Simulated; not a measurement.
# CsSbF6, r2SCAN: a self-consistent calculation at fixed positions

Program: an electronic-structure code (development build), plane waves with its own PAW datasets. The cell is strained, with displaced atoms. It was generated, and needn't be a real material.

## Input

Lengths are in Å, energies in eV and positions fractional. Keys for the starting density, mixing and convergence are left out.

```yaml
crystal:
  lattice:
    - [3.876417, 2.224265, 2.72566]
    - [-3.874594, 2.256589, 2.69626]
    - [0.028905, -4.468266, 2.70053]
  atoms:
    - { symbol: Cs, position: [0.472676, 0.484414, 0.496402] }
    - { symbol: Sb, position: [0.014725, 0.012435, 0.989787] }
    - { symbol: F, position: [0.18469, 0.279513, 0.916321] }
    - { symbol: F, position: [0.929847, 0.203326, 0.294655] }
    - { symbol: F, position: [0.263355, 0.903291, 0.22421] }
    - { symbol: F, position: [0.793946, 0.717267, 0.071966] }
    - { symbol: F, position: [0.059538, 0.80406, 0.720329] }
    - { symbol: F, position: [0.735093, 0.078476, 0.795586] }
kpoints:
  mp_grid: { grid: [4, 4, 4], shift: [0.0, 0.0, 0.5] }
magnetization:
  spin_polarized: false
scf:
  occupations: { method: fermi_dirac, width: 0.077 }
  lower_state_search: "off"
hamiltonian:
  pseudopotentials: { kind: paw }
  xc: r2scan
basis:
  ecutwfc: 500
```

## Result

- Free energy: -17046.8047 eV per cell, -2130.8506 eV per atom (its zero depends on the PAW datasets)
- Energy extrapolated to zero smearing: -17046.8047 eV per cell
- Valence electrons: 66
- k-points at the start of the run: 32
- Spin: not polarised

Electrons near each atom are the smooth valence density's integral over a sphere (radii in Å: Cs 1.40, Sb 1.40, F 0.96). The spheres may overlap, only waves up to 11 Å⁻¹ are summed, and the values aren't ionic charges.

| Atom | Electrons |
|---|---|
| Cs 1 | 6.69 |
| Sb 2 | 15.59 |
| F 3 | 6.94 |
| F 4 | 6.78 |
| F 5 | 6.79 |
| F 6 | 6.77 |
| F 7 | 6.89 |
| F 8 | 6.86 |

Long-wave Fourier components of the smooth valence density, as its integral over the cell times exp(-iG·r), in electrons:

| h k l | d, Å | Re | Im |
|---|---|---|---|
| 1 0 0 | 5.183 | 21.0 | -1.28 |
| 0 1 0 | 5.172 | 18.4 | -0.90 |
| 0 0 1 | 5.164 | 17.1 | 0.90 |
| 0 1 -1 | 3.888 | 13.4 | -1.03 |
| 1 -1 0 | 3.875 | 16.8 | 1.11 |
| 1 0 -1 | 3.860 | 17.0 | -0.67 |
| 1 0 1 | 3.486 | 12.4 | 2.06 |
| 1 1 0 | 3.479 | 14.6 | -1.07 |
| 0 1 1 | 3.459 | 13.3 | 1.33 |
| 1 -1 1 | 3.117 | 12.3 | 1.95 |
| 1 1 -1 | 3.104 | 12.2 | -1.61 |
| 1 -1 -1 | 3.083 | 13.5 | -1.66 |
| 1 1 1 | 2.707 | -19.8 | -2.11 |
| 2 0 0 | 2.592 | -1.18 | -1.43 |

This state isn't known to be the ground state.
